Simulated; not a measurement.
# Fe2C2O6, r2SCAN: a self-consistent calculation at fixed positions

Program: an electronic-structure code (development build), plane waves with its own PAW datasets. The cell is a slab in vacuum. It was generated, and needn't be a real material.

## Input

Lengths are in Å, energies in eV and positions fractional. Keys for the starting density, mixing and convergence are left out.

```yaml
crystal:
  lattice:
    - [4.706507, 0.0, 0.0]
    - [-2.286549, -5.263432, 0.0]
    - [0.0, 0.0, 19.96856201]
  atoms:
    - { symbol: Fe, position: [0.231121, 0.868432, 0.52477246] }
    - { symbol: Fe, position: [0.56405, 0.473449, 0.42888463] }
    - { symbol: C, position: [0.576822, 0.548005, 0.57433089] }
    - { symbol: C, position: [0.91217, 0.166449, 0.48081909] }
    - { symbol: O, position: [0.315798, 0.719132, 0.4373917] }
    - { symbol: O, position: [0.31289, 0.554934, 0.57383675] }
    - { symbol: O, position: [0.779148, 0.619835, 0.52062355] }
    - { symbol: O, position: [0.799028, 0.228501, 0.42566911] }
    - { symbol: O, position: [0.185821, 0.163668, 0.48076339] }
    - { symbol: O, position: [0.747313, 0.105862, 0.53304718] }
kpoints:
  mp_grid: { grid: [4, 4, 1], shift: [0.0, 0.5, 0.0] }
magnetization:
  spin_polarized: false
scf:
  occupations: { method: fermi_dirac, width: 0.0198 }
  lower_state_search: "off"
hamiltonian:
  pseudopotentials: { kind: paw }
  xc: r2scan
efield:
  axis: 3
  dipole_correction: true
  amplitude: -0.128
basis:
  ecutwfc: 500
```

## Result

- Free energy: -12873.3106 eV per cell, -1287.3311 eV per atom (its zero depends on the PAW datasets)
- Energy extrapolated to zero smearing: -12873.2986 eV per cell
- Valence electrons: 76
- k-points at the start of the run: 8
- Spin: not polarised

Electrons near each atom are the smooth valence density's integral over a sphere (radii in Å: Fe 1.40, C 1.06, O 0.95). The spheres may overlap, only waves up to 11 Å⁻¹ are summed, and the values aren't ionic charges.

| Atom | Electrons |
|---|---|
| Fe 1 | 15.36 |
| Fe 2 | 15.04 |
| C 3 | 4.73 |
| C 4 | 5.82 |
| O 5 | 5.41 |
| O 6 | 5.87 |
| O 7 | 5.79 |
| O 8 | 5.85 |
| O 9 | 5.95 |
| O 10 | 5.95 |

Long-wave Fourier components of the smooth valence density, as its integral over the cell times exp(-iG·r), in electrons:

| h k l | d, Å | Re | Im |
|---|---|---|---|
| 0 0 1 | 19.969 | -71.1 | -4.08 |
| 0 0 2 | 9.984 | 57.9 | 6.86 |
| 0 0 3 | 6.656 | -39.4 | -7.41 |
| 0 1 0 | 5.263 | -8.00 | 3.59 |
| 0 1 1 | 5.090 | 1.18 | -0.20 |
| 0 1 -1 | 5.090 | 10.7 | -7.11 |
| 0 0 4 | 4.992 | 20.0 | 5.35 |
| 0 1 2 | 4.656 | 8.21 | -2.67 |
| 0 1 -2 | 4.656 | -9.10 | 10.3 |
| 1 0 0 | 4.317 | -10.3 | -4.17 |
| 1 -1 0 | 4.276 | 0.72 | -5.23 |
| 1 0 1 | 4.219 | 12.6 | 7.50 |
| 1 0 -1 | 4.219 | 4.74 | 1.38 |
| 1 -1 1 | 4.181 | -1.74 | 3.74 |

This state isn't known to be the ground state.
